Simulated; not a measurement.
# Y2Te2, a composed functional: a self-consistent calculation at fixed positions

Program: an electronic-structure code (development build), plane waves with its own PAW datasets. The cell is strained, with displaced atoms. It was generated, and needn't be a real material.

## Input

Lengths are in Å, energies in eV and positions fractional. Keys for the starting density, mixing and convergence are left out.

```yaml
crystal:
  lattice:
    - [-6.177599, 2.996982, 3.105691]
    - [3.081179, 0.05244, 3.038009]
    - [3.151106, 3.139082, -0.017486]
  atoms:
    - { symbol: "Y", position: [0.038179, 0.065642, 0.974271] }
    - { symbol: "Y", position: [0.467935, 0.562124, 0.418731] }
    - { symbol: Te, position: [0.281748, 0.770482, 0.732917] }
    - { symbol: Te, position: [0.769678, 0.226532, 0.264258] }
kpoints:
  mp_grid: { grid: [3, 5, 5], shift: [0.5, 0.5, 0.5] }
magnetization:
  spin_polarized: false
scf:
  occupations: { method: fermi_dirac }
  lower_state_search: "off"
hamiltonian:
  pseudopotentials: { kind: paw }
  xc: { exchange: r2scan, correlation: pbe }
basis:
  ecutwfc: 500
```

## Result

- Free energy: -21713.0633 eV per cell, -5428.2658 eV per atom (its zero depends on the PAW datasets)
- Energy extrapolated to zero smearing: -21713.0352 eV per cell
- Valence electrons: 54
- k-points at the start of the run: 38
- Spin: not polarised

Electrons near each atom are the smooth valence density's integral over a sphere (radii in Å: Y 1.40, Te 1.40). The spheres may overlap, only waves up to 11 Å⁻¹ are summed, and the values aren't ionic charges.

| Atom | Electrons |
|---|---|
| Y 1 | 8.83 |
| Y 2 | 8.95 |
| Te 3 | 14.44 |
| Te 4 | 14.25 |

Long-wave Fourier components of the smooth valence density, as its integral over the cell times exp(-iG·r), in electrons:

| h k l | d, Å | Re | Im |
|---|---|---|---|
| 1 0 0 | 7.086 | -1.16 | -3.90 |
| 0 0 1 | 3.758 | -1.47 | -2.26 |
| 1 -1 -1 | 3.753 | -0.05 | -0.51 |
| 0 1 0 | 3.670 | 2.98 | -0.16 |
| 1 0 -1 | 3.611 | -9.53 | -0.74 |
| 0 1 1 | 3.584 | -9.44 | -1.21 |
| 2 0 0 | 3.543 | -9.26 | 6.45 |
| 1 -1 0 | 3.504 | -9.83 | 8.20 |
| 2 -1 -1 | 3.101 | 28.7 | -6.16 |
| 1 0 1 | 3.089 | 28.4 | 0.20 |
| 1 1 0 | 3.059 | 28.0 | -7.09 |
| 2 0 -1 | 2.858 | 2.00 | -3.44 |
| 1 1 1 | 2.834 | 1.04 | -4.04 |
| 2 -1 0 | 2.790 | 0.40 | -3.39 |

This state isn't known to be the ground state.
